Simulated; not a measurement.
# Ag4Th2, HSE06: a self-consistent calculation at fixed positions

Program: an electronic-structure code (development build), plane waves with its own PAW datasets. The cell is a known structure type with other elements put in, at an estimated volume. It was generated, and needn't be a real material.

## Input

Lengths are in Å, energies in eV and positions fractional. Keys for the starting density, mixing and convergence are left out.

```yaml
crystal:
  lattice:
    - [4.102584, 0.0, 0.0]
    - [0.0, 4.102584, 0.0]
    - [0.0, 0.0, 8.491947]
  atoms:
    - { symbol: Ag, position: [0.0, 0.0, 0.0] }
    - { symbol: Ag, position: [0.5, 0.5, 0.0] }
    - { symbol: Ag, position: [0.5, 0.0, 0.63] }
    - { symbol: Ag, position: [0.0, 0.5, 0.37] }
    - { symbol: Th, position: [0.5, 0.0, 0.28] }
    - { symbol: Th, position: [0.0, 0.5, 0.72] }
kpoints:
  mp_grid: { grid: [3, 3, 1], shift: [0, 0, 0] }
magnetization:
  spin_polarized: false
scf:
  occupations: { method: fermi_dirac }
hamiltonian:
  pseudopotentials: { kind: paw }
  xc: hse06
basis:
  ecutwfc: 420
```

## Result

The hybrid ran on the mesh above. Its free energy and density were then corrected to a 5×5×2 mesh, by adding the change that a PBE run showed between the two meshes.

- Free energy: -56845.5025 eV per cell, -9474.2504 eV per atom (its zero depends on the PAW datasets)
- Valence electrons: 100
- k-points at the start of the run: 3
- Spin: not polarised

Electrons near each atom are the smooth valence density's integral over a sphere (radii in Å: Ag 1.40, Th 1.40). The spheres may overlap, only waves up to 11 Å⁻¹ are summed, and the values aren't ionic charges.

| Atom | Electrons |
|---|---|
| Ag 1 | 18.16 |
| Ag 2 | 18.16 |
| Ag 3 | 18.27 |
| Ag 4 | 18.27 |
| Th 5 | 8.46 |
| Th 6 | 8.46 |

Long-wave Fourier components of the smooth valence density, as the integral over the cell of the density times exp(-iG·r), in electrons:

| h k l | d, Å | Re | Im |
|---|---|---|---|
| 0 0 1 | 8.492 | 7.49 | 0.00 |
| 0 0 2 | 4.246 | 16.8 | 0.00 |
| 0 1 1 | 3.694 | 0.00 | 10.5 |
| 0 1 -1 | 3.694 | 0.00 | -10.5 |
| 1 0 1 | 3.694 | 0.00 | -10.5 |
| 1 0 -1 | 3.694 | 0.00 | 10.5 |
| 0 1 2 | 2.950 | 0.00 | -22.2 |
| 0 1 -2 | 2.950 | 0.00 | 22.2 |
| 1 0 2 | 2.950 | 0.00 | 22.2 |
| 1 0 -2 | 2.950 | 0.00 | -22.2 |
| 1 1 0 | 2.901 | -6.78 | 0.00 |
| 1 -1 0 | 2.901 | -6.78 | 0.00 |
| 0 0 3 | 2.831 | 46.2 | 0.00 |
| 1 1 1 | 2.745 | 40.7 | 0.00 |

This state isn't known to be the ground state.
